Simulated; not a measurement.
# TaNi2H2, r2SCAN: a self-consistent calculation at fixed positions

Program: an electronic-structure code (development build), plane waves with its own PAW datasets. The cell is a known structure type with other elements put in, at an estimated volume. It was generated, and needn't be a real material.

## Input

Lengths are in Å, energies in eV and positions fractional. Keys for the starting density, mixing and convergence are left out.

```yaml
crystal:
  lattice:
    - [1.719163, 2.97767463, 0.0]
    - [-1.719163, 2.97767463, 0.0]
    - [0.0, 0.0, 4.73959982]
  atoms:
    - { symbol: Ta, position: [0.0, 0.0, 0.0] }
    - { symbol: Ni, position: [0.3333, 0.3334, 0.226] }
    - { symbol: Ni, position: [0.6667, 0.6666, 0.774] }
    - { symbol: H, position: [0.3333, 0.3334, 0.446] }
    - { symbol: H, position: [0.6667, 0.6666, 0.554] }
kpoints:
  mp_grid: { grid: [6, 6, 4], shift: [0.0, 0.0, 0.0] }
magnetization:
  spin_polarized: false
scf:
  occupations: { method: methfessel_paxton, width: 0.0286 }
  lower_state_search: "off"
hamiltonian:
  pseudopotentials: { kind: paw }
  xc: r2scan
basis:
  ecutwfc: 500
```

## Result

- Free energy: -21655.9352 eV per cell, -4331.1870 eV per atom (its zero depends on the PAW datasets)
- Energy extrapolated to zero smearing: -21655.9352 eV per cell
- Valence electrons: 51
- k-points at the start of the run: 47
- Spin: not polarised

Electrons near each atom are the smooth valence density's integral over a sphere (radii in Å: Ta 1.40, Ni 1.38, H 0.66). The spheres may overlap, only waves up to 11 Å⁻¹ are summed, and the values aren't ionic charges.

| Atom | Electrons |
|---|---|
| Ta 1 | 11.92 |
| Ni 2 | 18.86 |
| Ni 3 | 18.86 |
| H 4 | 1.43 |
| H 5 | 1.43 |

Long-wave Fourier components of the smooth valence density, as its integral over the cell times exp(-iG·r), in electrons:

| h k l | d, Å | Re | Im |
|---|---|---|---|
| 0 0 1 | 4.740 | 12.8 | 0.00 |
| 0 1 0 | 2.978 | -7.80 | 0.00 |
| 1 0 0 | 2.978 | -7.79 | 0.00 |
| 1 1 0 | 2.978 | -7.79 | 0.00 |
| 0 1 1 | 2.521 | -17.7 | 0.00 |
| 0 1 -1 | 2.521 | 25.5 | 0.00 |
| 1 0 1 | 2.521 | -17.7 | 0.00 |
| 1 0 -1 | 2.521 | 25.5 | 0.00 |
| 1 1 1 | 2.521 | 25.5 | 0.00 |
| 1 1 -1 | 2.521 | -17.7 | 0.00 |
| 0 0 2 | 2.370 | -17.0 | 0.00 |
| 0 1 2 | 1.854 | 7.46 | 0.00 |
| 0 1 -2 | 1.854 | 16.7 | 0.00 |
| 1 1 2 | 1.854 | 16.6 | 0.00 |

This state isn't known to be the ground state.
